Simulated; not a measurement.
# NaCrSe2, HSE06: a self-consistent calculation at fixed positions

Program: an electronic-structure code (development build), plane waves with its own PAW datasets. The cell matches entry 9012110 of the Crystallography Open Database, at 0.987 times its volume per atom.

## Input

Lengths are in Å, energies in eV and positions fractional. Keys for the starting density, mixing and convergence are left out.

```yaml
crystal:
  lattice:
    - [1.857719, 3.217658, 0.0]
    - [-1.857719, 3.217658, 0.0]
    - [0.0, -2.145105, 6.715195]
  atoms:
    - { symbol: Na, position: [0.5, 0.5, 0.5] }
    - { symbol: Cr, position: [0.0, 0.0, 0.0], spin: 3.0 }
    - { symbol: Se, position: [0.2655, 0.2655, 0.7965] }
    - { symbol: Se, position: [0.7345, 0.7345, 0.2035] }
kpoints:
  mp_grid: { grid: [6, 6, 3], shift: [0, 0, 0] }
magnetization:
  spin_polarized: true
scf:
  occupations: { method: fermi_dirac }
hamiltonian:
  pseudopotentials: { kind: paw }
  xc: hse06
basis:
  ecutwfc: 420
```

## Result

- Free energy: -15808.5442 eV per cell, -3952.1360 eV per atom (its zero depends on the PAW datasets)
- Energy extrapolated to zero smearing: -15808.5442 eV per cell
- Valence electrons: 55
- k-points at the start of the run: 34
- Spin: collinear
- Total spin moment of the cell: about 3.0 μB

Electrons near each atom are the smooth valence density's integral over a sphere (radii in Å: Na 1.40, Cr 1.40, Se 1.40). The spheres may overlap, only waves up to 11 Å⁻¹ are summed, and the values aren't ionic charges. The spin moments are the program's own, from other spheres that don't overlap.

| Atom | Electrons | Spin moment, μB |
|---|---|---|
| Na 1 | 8.28 | -0.01 |
| Cr 2 | 13.23 | 3.02 |
| Se 3 | 15.17 | -0.11 |
| Se 4 | 15.17 | -0.11 |

Long-wave Fourier components of the smooth valence density, as its integral over the cell times exp(-iG·r), in electrons:

| h k l | d, Å | Re | Im |
|---|---|---|---|
| 0 0 1 | 6.715 | 12.9 | 0.00 |
| 0 0 2 | 3.358 | -2.66 | 0.00 |
| 1 0 0 | 3.177 | 0.66 | 0.00 |
| 0 1 0 | 3.177 | 0.66 | 0.00 |
| 1 1 -1 | 3.177 | 0.66 | 0.00 |
| 1 0 -1 | 3.065 | -5.62 | 0.00 |
| 0 1 -1 | 3.065 | -5.62 | 0.00 |
| 1 1 0 | 3.065 | -5.62 | 0.00 |
| 0 1 1 | 2.712 | 33.9 | 0.00 |
| 1 0 1 | 2.712 | 33.9 | 0.00 |
| 1 1 -2 | 2.712 | 33.9 | 0.00 |
| 1 0 -2 | 2.514 | -6.91 | 0.00 |
| 0 1 -2 | 2.514 | -6.91 | 0.00 |
| 1 1 1 | 2.514 | -6.91 | 0.00 |

This state isn't known to be the ground state.
